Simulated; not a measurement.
# SnH4, a composed functional: a self-consistent calculation at fixed positions

Program: an electronic-structure code (development build), plane waves with its own PAW datasets. The system is an isolated atom, molecule or cluster in a periodic box.

## Input

Lengths are in Å, energies in eV and positions fractional. Keys for the starting density, mixing and convergence are left out.

```yaml
crystal:
  lattice:
    - [10.734521, 0.0, 0.0]
    - [0.0, 10.520031, 0.0]
    - [0.0, 0.0, 10.788565]
  atoms:
    - { symbol: Sn, position: [0.466342224, 0.520006499, 0.498120008] }
    - { symbol: H, position: [0.621623426, 0.481280466, 0.520898364] }
    - { symbol: H, position: [0.426136028, 0.610233664, 0.623518826] }
    - { symbol: H, position: [0.444383003, 0.613908809, 0.376481174] }
    - { symbol: H, position: [0.378376574, 0.386091191, 0.482321871] }
kpoints:
  mp_grid: { grid: [1, 1, 1], shift: [0, 0, 0] }
magnetization:
  spin_polarized: false
scf:
  occupations: { method: fermi_dirac }
hamiltonian:
  pseudopotentials: { kind: paw }
  xc:
    exchange: pbe
    correlation: pbe
    exx: { coeff: 0.265, omega: 0.122 }
basis:
  ecutwfc: 420
```

## Result

- Free energy: -6090.9443 eV per cell, -1218.1889 eV per atom (its zero depends on the PAW datasets)
- Valence electrons: 18
- k-points at the start of the run: 1
- Spin: not polarised

Electrons near each atom are the smooth valence density's integral over a sphere (radii in Å: Sn 1.40, H 0.66). The spheres may overlap, only waves up to 11 Å⁻¹ are summed, and the values aren't ionic charges.

| Atom | Electrons |
|---|---|
| Sn 1 | 12.62 |
| H 2 | 0.65 |
| H 3 | 0.66 |
| H 4 | 0.68 |
| H 5 | 0.66 |

Long-wave Fourier components of the smooth valence density, as its integral over the cell times exp(-iG·r), in electrons:

| h k l | d, Å | Re | Im |
|---|---|---|---|
| 0 0 1 | 10.789 | -16.6 | -0.12 |
| 1 0 0 | 10.735 | -16.1 | -3.55 |
| 0 1 0 | 10.520 | -16.3 | 2.18 |
| 1 0 1 | 7.609 | 14.8 | 3.32 |
| 1 0 -1 | 7.609 | 15.0 | 3.01 |
| 0 1 1 | 7.532 | 15.1 | -1.63 |
| 0 1 -1 | 7.532 | 15.2 | -1.79 |
| 1 1 0 | 7.513 | 15.2 | 0.85 |
| 1 -1 0 | 7.513 | 14.2 | 5.18 |
| 1 1 1 | 6.166 | -13.9 | -0.99 |
| 1 1 -1 | 6.166 | -14.1 | -0.97 |
| 1 -1 1 | 6.166 | -13.2 | -4.66 |
| 1 -1 -1 | 6.166 | -13.5 | -4.24 |
| 0 0 2 | 5.394 | 13.2 | 0.22 |

This state isn't known to be the ground state.
